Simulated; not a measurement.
# Ge2Lu2Cd2, a composed functional: a self-consistent calculation at fixed positions

Program: an electronic-structure code (development build), plane waves with its own PAW datasets. The cell is a known structure type with other elements put in, at an estimated volume. It was generated, and needn't be a real material.

## Input

Lengths are in Å, energies in eV and positions fractional. Keys for the starting density, mixing and convergence are left out.

```yaml
crystal:
  lattice:
    - [4.583727, 0.0, 0.0]
    - [-2.291864, 3.969628, 0.0]
    - [0.0, 0.0, 7.448937]
  atoms:
    - { symbol: Ge, position: [0.3333, 0.6667, 0.2886] }
    - { symbol: Ge, position: [0.6666, 0.3333, 0.7886] }
    - { symbol: Lu, position: [0.0, 0.0, 0.9941] }
    - { symbol: Lu, position: [0.0, 0.0, 0.4941] }
    - { symbol: Cd, position: [0.3333, 0.6667, 0.7] }
    - { symbol: Cd, position: [0.6666, 0.3333, 0.2] }
kpoints:
  mp_grid: { grid: [5, 5, 3], shift: [0.0, 0.0, 0.5] }
magnetization:
  spin_polarized: false
scf:
  occupations: { method: fermi_dirac }
  lower_state_search: "off"
hamiltonian:
  pseudopotentials: { kind: paw }
  xc: { exchange: r2scan, correlation: pbe }
basis:
  ecutwfc: 500
```

## Result

- Free energy: -54625.0974 eV per cell, -9104.1829 eV per atom (its zero depends on the PAW datasets)
- Energy extrapolated to zero smearing: -54625.0252 eV per cell
- Valence electrons: 118
- k-points at the start of the run: 24
- Spin: not polarised

Electrons near each atom are the smooth valence density's integral over a sphere (radii in Å: Ge 1.40, Lu 1.40, Cd 1.40). The spheres may overlap, only waves up to 11 Å⁻¹ are summed, and the values aren't ionic charges.

| Atom | Electrons |
|---|---|
| Ge 1 | 12.93 |
| Ge 2 | 12.93 |
| Lu 3 | 22.76 |
| Lu 4 | 22.76 |
| Cd 5 | 18.89 |
| Cd 6 | 18.89 |

Long-wave Fourier components of the smooth valence density, as its integral over the cell times exp(-iG·r), in electrons:

| h k l | d, Å | Re | Im |
|---|---|---|---|
| 0 1 0 | 3.970 | 12.5 | 0.00 |
| 1 0 0 | 3.970 | 12.4 | -0.01 |
| 1 -1 0 | 3.970 | 12.4 | -0.01 |
| 0 0 2 | 3.724 | -5.82 | -4.97 |
| 0 1 1 | 3.503 | -6.60 | -12.3 |
| 0 1 -1 | 3.503 | 6.60 | -12.3 |
| 1 0 1 | 3.503 | 6.60 | 12.3 |
| 1 0 -1 | 3.503 | -6.61 | 12.3 |
| 1 -1 1 | 3.503 | -6.60 | -12.3 |
| 1 -1 -1 | 3.503 | 6.61 | -12.3 |
| 0 1 2 | 2.716 | 50.2 | 5.51 |
| 0 1 -2 | 2.716 | 50.2 | -5.51 |
| 1 0 2 | 2.716 | 50.2 | 5.51 |
| 1 0 -2 | 2.716 | 50.2 | -5.50 |

This state isn't known to be the ground state.
